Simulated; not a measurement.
# NH3, PBEsol: a self-consistent calculation at fixed positions

Program: an electronic-structure code (development build), plane waves with its own PAW datasets. The system is an isolated atom, molecule or cluster in a periodic box.

## Input

Lengths are in Å, energies in eV and positions fractional. Keys for the starting density, mixing and convergence are left out.

```yaml
crystal:
  lattice:
    - [11.237792, 0.0, 0.0]
    - [0.0, 11.88811, 0.0]
    - [0.0, 0.0, 11.674135]
  atoms:
    - { symbol: "N", position: [0.482883351, 0.515488704, 0.476802294] }
    - { symbol: H, position: [0.535254994, 0.565170301, 0.442799686] }
    - { symbol: H, position: [0.459992782, 0.538529809, 0.557200314] }
    - { symbol: H, position: [0.540007218, 0.434829699, 0.49115389] }
kpoints:
  mp_grid: { grid: [1, 1, 1], shift: [0.0, 0.0, 0.0] }
magnetization:
  spin_polarized: false
scf:
  occupations: { method: fermi_dirac, width: 0.0251 }
  lower_state_search: "off"
hamiltonian:
  pseudopotentials: { kind: paw }
  xc: pbesol
basis:
  ecutwfc: 420
```

## Result

- Free energy: -425.9190 eV per cell, -106.4797 eV per atom (its zero depends on the PAW datasets)
- Energy extrapolated to zero smearing: -425.9190 eV per cell
- Valence electrons: 8
- k-points at the start of the run: 1
- Spin: not polarised

Electrons near each atom are the smooth valence density's integral over a sphere (radii in Å: N 1.02, H 0.66). The spheres may overlap, only waves up to 11 Å⁻¹ are summed, and the values aren't ionic charges.

| Atom | Electrons |
|---|---|
| N 1 | 5.40 |
| H 2 | 1.15 |
| H 3 | 0.97 |
| H 4 | 0.73 |

Long-wave Fourier components of the smooth valence density, as its integral over the cell times exp(-iG·r), in electrons:

| h k l | d, Å | Re | Im |
|---|---|---|---|
| 0 1 0 | 11.888 | -7.60 | 0.69 |
| 0 0 1 | 11.674 | -7.60 | -0.85 |
| 1 0 0 | 11.238 | -7.62 | -0.44 |
| 0 1 1 | 8.329 | 7.31 | 0.17 |
| 0 1 -1 | 8.329 | 7.14 | -1.44 |
| 1 1 0 | 8.166 | 7.33 | -0.22 |
| 1 -1 0 | 8.166 | 7.15 | 1.10 |
| 1 0 1 | 8.096 | 7.23 | 1.22 |
| 1 0 -1 | 8.096 | 7.24 | -0.40 |
| 1 1 1 | 6.692 | -7.05 | -0.55 |
| 1 1 -1 | 6.692 | -6.90 | 0.95 |
| 1 -1 1 | 6.692 | -6.70 | -1.82 |
| 1 -1 -1 | 6.692 | -6.88 | -0.24 |
| 0 2 0 | 5.944 | 6.53 | -1.26 |

This state isn't known to be the ground state.
